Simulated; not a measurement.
# SiRu3Lu, a composed functional: a self-consistent calculation at fixed positions

Program: an electronic-structure code (development build), plane waves with its own PAW datasets. The cell is a crystal's, with a point defect. It was generated, and needn't be a real material.

## Input

Lengths are in Å, energies in eV and positions fractional. Keys for the starting density, mixing and convergence are left out.

```yaml
crystal:
  lattice:
    - [2.797992, 4.992648, -0.042664]
    - [-2.866323, 5.032099, -0.001746]
    - [-0.022581, -0.01415, 3.162741]
  atoms:
    - { symbol: Si, position: [0.325366, 0.367942, 0.065653] }
    - { symbol: Ru, position: [0.522034, 0.474219, 0.482918] }
    - { symbol: Ru, position: [0.487902, 0.99316, 0.447614] }
    - { symbol: Ru, position: [0.967181, 0.486062, 0.486042] }
    - { symbol: Lu, position: [0.996554, 0.97135, 0.984969] }
kpoints:
  mp_grid: { grid: [4, 4, 6], shift: [0.0, 0.0, 0.0] }
magnetization:
  spin_polarized: false
scf:
  occupations: { method: gaussian, width: 0.0263 }
  lower_state_search: "off"
hamiltonian:
  pseudopotentials: { kind: paw }
  xc: { exchange: r2scan, correlation: pbesol }
basis:
  ecutwfc: 500
```

## Result

- Free energy: -33090.8114 eV per cell, -6618.1623 eV per atom (its zero depends on the PAW datasets)
- Energy extrapolated to zero smearing: -33090.8103 eV per cell
- Valence electrons: 77
- k-points at the start of the run: 52
- Spin: not polarised

Electrons near each atom are the smooth valence density's integral over a sphere (radii in Å: Si 1.40, Ru 1.40, Lu 1.40). The spheres may overlap, only waves up to 11 Å⁻¹ are summed, and the values aren't ionic charges.

| Atom | Electrons |
|---|---|
| Si 1 | 4.94 |
| Ru 2 | 15.47 |
| Ru 3 | 15.12 |
| Ru 4 | 15.17 |
| Lu 5 | 22.77 |

Long-wave Fourier components of the smooth valence density, as its integral over the cell times exp(-iG·r), in electrons:

| h k l | d, Å | Re | Im |
|---|---|---|---|
| 1 1 0 | 5.012 | 7.40 | 1.63 |
| 0 1 0 | 4.960 | 6.17 | -0.81 |
| 1 0 0 | 4.902 | 6.72 | 1.69 |
| 0 0 1 | 3.162 | -11.0 | -4.24 |
| 1 2 0 | 2.895 | 6.66 | 6.07 |
| 2 1 0 | 2.860 | 8.85 | 1.94 |
| 1 -1 0 | 2.832 | 7.71 | -6.47 |
| 1 1 -1 | 2.686 | 23.6 | 2.84 |
| 1 0 -1 | 2.678 | 24.1 | -7.18 |
| 0 1 1 | 2.676 | 23.3 | 4.83 |
| 1 1 1 | 2.664 | 22.5 | 11.1 |
| 0 1 -1 | 2.657 | 24.6 | 3.55 |
| 1 0 1 | 2.637 | 23.2 | 2.13 |
| 2 2 0 | 2.506 | 35.9 | 12.3 |

This state isn't known to be the ground state.
